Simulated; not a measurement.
# C8Ca4, LDA: a self-consistent calculation at fixed positions

Program: an electronic-structure code (development build), plane waves with its own PAW datasets. The cell is strained, with displaced atoms. It was generated, and needn't be a real material.

## Input

Lengths are in Å, energies in eV and positions fractional. Keys for the starting density, mixing and convergence are left out.

```yaml
crystal:
  lattice:
    - [4.35377193, 6.13839574, -0.01845217]
    - [4.34028432, -6.1439746, -0.10372327]
    - [0.23431428, 0.21357769, -4.07365352]
  atoms:
    - { symbol: C, position: [0.30760806, 0.06405409, 0.79329123] }
    - { symbol: C, position: [0.68919267, 0.94542365, 0.19433648] }
    - { symbol: Ca, position: [0.51239611, 0.23972793, 0.28435031] }
    - { symbol: Ca, position: [0.48854435, 0.76439924, 0.72697165] }
    - { symbol: Ca, position: [0.97954915, 0.76081543, 0.21326605] }
    - { symbol: Ca, position: [0.01900921, 0.24228718, 0.79315523] }
    - { symbol: C, position: [0.18591285, 0.94493244, 0.67895312] }
    - { symbol: C, position: [0.8132489, 0.05711056, 0.31503087] }
    - { symbol: C, position: [0.74115974, 0.42492879, 0.68749403] }
    - { symbol: C, position: [0.24453568, 0.5659553, 0.31709764] }
    - { symbol: C, position: [0.75253806, 0.57333115, 0.80661132] }
    - { symbol: C, position: [0.24907165, 0.42975519, 0.18848221] }
kpoints:
  mp_grid: { grid: [3, 3, 5], shift: [0.5, 0.5, 0.5] }
magnetization:
  spin_polarized: false
scf:
  occupations: { method: fermi_dirac }
  lower_state_search: "off"
hamiltonian:
  pseudopotentials: { kind: paw }
  xc: lda
basis:
  ecutwfc: 420
```

## Result

- Free energy: -9030.2688 eV per cell, -752.5224 eV per atom (its zero depends on the PAW datasets)
- Energy extrapolated to zero smearing: -9030.2688 eV per cell
- Valence electrons: 72
- k-points at the start of the run: 23
- Spin: not polarised

Electrons near each atom are the smooth valence density's integral over a sphere (radii in Å: C 1.06, Ca 1.40). The spheres may overlap, only waves up to 11 Å⁻¹ are summed, and the values aren't ionic charges.

| Atom | Electrons |
|---|---|
| C 1 | 4.40 |
| C 2 | 4.41 |
| Ca 3 | 8.36 |
| Ca 4 | 8.33 |
| Ca 5 | 8.35 |
| Ca 6 | 8.35 |
| C 7 | 4.39 |
| C 8 | 4.40 |
| C 9 | 4.31 |
| C 10 | 4.40 |
| C 11 | 4.32 |
| C 12 | 4.42 |

Long-wave Fourier components of the smooth valence density, as its integral over the cell times exp(-iG·r), in electrons:

| h k l | d, Å | Re | Im |
|---|---|---|---|
| 0 1 0 | 7.092 | 2.85 | -0.42 |
| 1 0 0 | 7.073 | 0.12 | 0.08 |
| 1 -1 0 | 6.135 | 0.90 | -0.02 |
| 1 1 0 | 4.336 | -1.00 | 0.38 |
| 0 0 1 | 4.071 | 0.06 | 0.11 |
| 1 -2 0 | 3.703 | 0.35 | -0.01 |
| 2 -1 0 | 3.695 | 6.83 | 0.10 |
| 1 0 1 | 3.665 | 5.44 | -0.11 |
| 0 1 1 | 3.581 | -0.46 | 0.27 |
| 0 2 0 | 3.546 | -10.2 | 0.41 |
| 2 0 0 | 3.536 | 5.61 | -0.52 |
| 0 1 -1 | 3.483 | -0.35 | 0.15 |
| 1 -1 1 | 3.466 | -1.65 | 1.06 |
| 1 0 -1 | 3.406 | 1.94 | 0.52 |

This state isn't known to be the ground state.
